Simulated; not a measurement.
# Ba2Cd2Sb2F2, PBE: a self-consistent calculation at fixed positions

Program: an electronic-structure code (development build), plane waves with its own PAW datasets. The cell is strained, with displaced atoms. It was generated, and needn't be a real material.

## Input

Lengths are in Å, energies in eV and positions fractional. Keys for the starting density, mixing and convergence are left out.

```yaml
crystal:
  lattice:
    - [4.676633, -0.014385, 0.016979]
    - [-0.014385, 4.713863, -0.038732]
    - [0.036115, -0.082384, 9.871217]
  atoms:
    - { symbol: Ba, position: [0.271868, 0.295619, 0.336801] }
    - { symbol: Ba, position: [0.750089, 0.732655, 0.652055] }
    - { symbol: Cd, position: [0.238082, 0.747011, 0.981108] }
    - { symbol: Cd, position: [0.760422, 0.25465, 0.994155] }
    - { symbol: Sb, position: [0.282908, 0.246494, 0.806913] }
    - { symbol: Sb, position: [0.776414, 0.775166, 0.182116] }
    - { symbol: F, position: [0.252929, 0.751509, 0.480056] }
    - { symbol: F, position: [0.774104, 0.308536, 0.505895] }
kpoints:
  mp_grid: { grid: [4, 4, 2], shift: [0.5, 0.0, 0.0] }
magnetization:
  spin_polarized: false
scf:
  occupations: { method: fermi_dirac }
  lower_state_search: "off"
hamiltonian:
  pseudopotentials: { kind: paw }
  xc: pbe
basis:
  ecutwfc: 420
```

## Result

- Free energy: -43002.2852 eV per cell, -5375.2857 eV per atom (its zero depends on the PAW datasets)
- Energy extrapolated to zero smearing: -43002.2823 eV per cell
- Valence electrons: 104
- k-points at the start of the run: 16
- Spin: not polarised

Electrons near each atom are the smooth valence density's integral over a sphere (radii in Å: Ba 1.40, Cd 1.40, Sb 1.40, F 0.96). The spheres may overlap, only waves up to 11 Å⁻¹ are summed, and the values aren't ionic charges.

| Atom | Electrons |
|---|---|
| Ba 1 | 7.32 |
| Ba 2 | 7.34 |
| Cd 3 | 18.69 |
| Cd 4 | 18.69 |
| Sb 5 | 13.18 |
| Sb 6 | 13.14 |
| F 7 | 6.67 |
| F 8 | 6.68 |

Long-wave Fourier components of the smooth valence density, as its integral over the cell times exp(-iG·r), in electrons:

| h k l | d, Å | Re | Im |
|---|---|---|---|
| 0 0 1 | 9.870 | 25.6 | 2.38 |
| 0 0 2 | 4.935 | 24.0 | 4.81 |
| 0 1 0 | 4.713 | -3.33 | 0.52 |
| 1 0 0 | 4.676 | 1.89 | 0.08 |
| 0 1 -1 | 4.281 | -8.04 | 0.45 |
| 1 0 1 | 4.238 | 13.3 | -2.46 |
| 0 1 1 | 4.226 | 14.9 | -0.92 |
| 1 0 -1 | 4.214 | -9.85 | 3.54 |
| 0 1 -2 | 3.437 | -20.5 | 2.97 |
| 1 0 2 | 3.407 | 29.1 | -0.93 |
| 1 0 -2 | 3.382 | -21.9 | 4.68 |
| 0 1 2 | 3.381 | 13.7 | -0.20 |
| 1 -1 0 | 3.330 | -13.1 | -3.61 |
| 1 1 0 | 3.310 | 13.1 | 2.99 |

This state isn't known to be the ground state.
